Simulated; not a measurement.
# C2Ta6Br2, PBE: a self-consistent calculation at fixed positions

Program: an electronic-structure code (development build), plane waves with its own PAW datasets. The cell is a known structure type with other elements put in, at an estimated volume. It was generated, and needn't be a real material.

## Input

Lengths are in Å, energies in eV and positions fractional. Keys for the starting density, mixing and convergence are left out.

```yaml
crystal:
  lattice:
    - [3.419974, 0.0, 0.0]
    - [1.709987, -5.543245, 0.0]
    - [0.0, 0.0, -8.417642]
  atoms:
    - { symbol: C, position: [0.5, 0.0, 0.0] }
    - { symbol: C, position: [0.5, 0.0, 0.5] }
    - { symbol: Ta, position: [0.1283, 0.7434, 0.948] }
    - { symbol: Ta, position: [0.8717, 0.2566, 0.448] }
    - { symbol: Ta, position: [0.8717, 0.2566, 0.052] }
    - { symbol: Ta, position: [0.1283, 0.7434, 0.552] }
    - { symbol: Br, position: [0.756, 0.488, 0.75] }
    - { symbol: Br, position: [0.244, 0.512, 0.25] }
    - { symbol: Ta, position: [0.452, 0.096, 0.75] }
    - { symbol: Ta, position: [0.548, 0.904, 0.25] }
kpoints:
  mp_grid: { grid: [6, 3, 2], shift: [0.5, 0.0, 0.5] }
magnetization:
  spin_polarized: false
scf:
  occupations: { method: fermi_dirac }
  lower_state_search: "off"
hamiltonian:
  pseudopotentials: { kind: paw }
  xc: pbe
total_charge: 1
basis:
  ecutwfc: 420
```

## Result

- Free energy: -65676.9740 eV per cell, -6567.6974 eV per atom (its zero depends on the PAW datasets)
- Energy extrapolated to zero smearing: -65676.8489 eV per cell
- Valence electrons: 99
- k-points at the start of the run: 9
- Spin: not polarised

Electrons near each atom are the smooth valence density's integral over a sphere (radii in Å: C 1.06, Ta 1.40, Br 1.40). The spheres may overlap, only waves up to 11 Å⁻¹ are summed, and the values aren't ionic charges.

| Atom | Electrons |
|---|---|
| C 1 | 3.99 |
| C 2 | 3.99 |
| Ta 3 | 11.14 |
| Ta 4 | 11.14 |
| Ta 5 | 11.14 |
| Ta 6 | 11.14 |
| Br 7 | 6.35 |
| Br 8 | 6.35 |
| Ta 9 | 11.23 |
| Ta 10 | 11.23 |

Long-wave Fourier components of the smooth valence density, as its integral over the cell times exp(-iG·r), in electrons:

| h k l | d, Å | Re | Im |
|---|---|---|---|
| 0 1 0 | 5.543 | 12.0 | 0.00 |
| 0 1 1 | 4.630 | -0.79 | 0.00 |
| 0 1 -1 | 4.630 | 0.79 | 0.00 |
| 0 0 2 | 4.209 | 8.07 | 0.00 |
| 0 1 2 | 3.352 | -1.41 | 0.00 |
| 0 1 -2 | 3.352 | -1.41 | 0.00 |
| 1 0 0 | 3.268 | 1.28 | 0.00 |
| 1 1 0 | 3.268 | 1.28 | 0.00 |
| 1 0 1 | 3.046 | 4.47 | 0.00 |
| 1 0 -1 | 3.046 | -4.47 | 0.00 |
| 1 1 1 | 3.046 | -4.47 | 0.00 |
| 1 1 -1 | 3.046 | 4.47 | 0.00 |
| 0 2 0 | 2.772 | -10.2 | 0.00 |
| 0 2 1 | 2.633 | 10.0 | 0.00 |

This state isn't known to be the ground state.
